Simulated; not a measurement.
# Cr2O4H2, a composed functional: a self-consistent calculation at fixed positions

Program: an electronic-structure code (development build), plane waves with its own PAW datasets. The cell matches entry 9012129 of the Crystallography Open Database, at 1.000 times its volume per atom.

## Input

Lengths are in Å, energies in eV and positions fractional. Keys for the starting density, mixing and convergence are left out.

```yaml
crystal:
  lattice:
    - [4.86207577, 0.0, 0.0]
    - [0.0, 4.29806698, 0.0]
    - [0.0, 0.0, 2.99504668]
  atoms:
    - { symbol: Cr, position: [0.0, 0.2617, 0.0] }
    - { symbol: Cr, position: [0.5, 0.7383, 0.5] }
    - { symbol: O, position: [0.3788, 0.4814, 0.0] }
    - { symbol: O, position: [0.8788, 0.5186, 0.5] }
    - { symbol: O, position: [0.6708, 0.0142, 0.0] }
    - { symbol: O, position: [0.1708, 0.9858, 0.5] }
    - { symbol: H, position: [0.5275, 0.211, 0.0] }
    - { symbol: H, position: [0.0275, 0.789, 0.5] }
kpoints:
  mp_grid: { grid: [4, 4, 6], shift: [0.5, 0.0, 0.0] }
magnetization:
  spin_polarized: false
scf:
  occupations: { method: fermi_dirac }
  lower_state_search: "off"
hamiltonian:
  pseudopotentials: { kind: paw }
  xc: { exchange: b88, correlation: none }
basis:
  ecutwfc: 420
```

## Result

- Free energy: -8983.7347 eV per cell, -1122.9668 eV per atom (its zero depends on the PAW datasets)
- Energy extrapolated to zero smearing: -8983.5756 eV per cell
- Valence electrons: 54
- k-points at the start of the run: 24
- Spin: not polarised

Electrons near each atom are the smooth valence density's integral over a sphere (radii in Å: Cr 1.40, O 0.95, H 0.66). The spheres may overlap, only waves up to 11 Å⁻¹ are summed, and the values aren't ionic charges.

| Atom | Electrons |
|---|---|
| Cr 1 | 14.02 |
| Cr 2 | 14.02 |
| O 3 | 5.76 |
| O 4 | 5.76 |
| O 5 | 5.85 |
| O 6 | 5.85 |
| H 7 | 0.88 |
| H 8 | 0.88 |

Long-wave Fourier components of the smooth valence density, as the integral over the cell of the density times exp(-iG·r), in electrons:

| h k l | d, Å | Re | Im |
|---|---|---|---|
| 0 1 0 | 4.298 | -1.31 | 0.00 |
| 1 1 0 | 3.220 | 0.18 | -17.1 |
| 1 -1 0 | 3.220 | -0.18 | 17.1 |
| 1 0 1 | 2.550 | 6.21 | 1.65 |
| 1 0 -1 | 2.550 | 6.21 | 1.65 |
| 0 1 1 | 2.457 | 0.00 | -18.5 |
| 0 1 -1 | 2.457 | 0.00 | -18.5 |
| 2 0 0 | 2.431 | 12.9 | 0.92 |
| 1 1 1 | 2.193 | 0.41 | 10.7 |
| 1 1 -1 | 2.193 | 0.41 | 10.7 |
| 1 -1 1 | 2.193 | 0.41 | 10.7 |
| 1 -1 -1 | 2.193 | 0.41 | 10.7 |
| 0 2 0 | 2.149 | -1.66 | 0.00 |
| 2 1 0 | 2.116 | -4.77 | -12.0 |

This state isn't known to be the ground state. Spin polarisation was switched off, and a magnetic state may lie much lower.
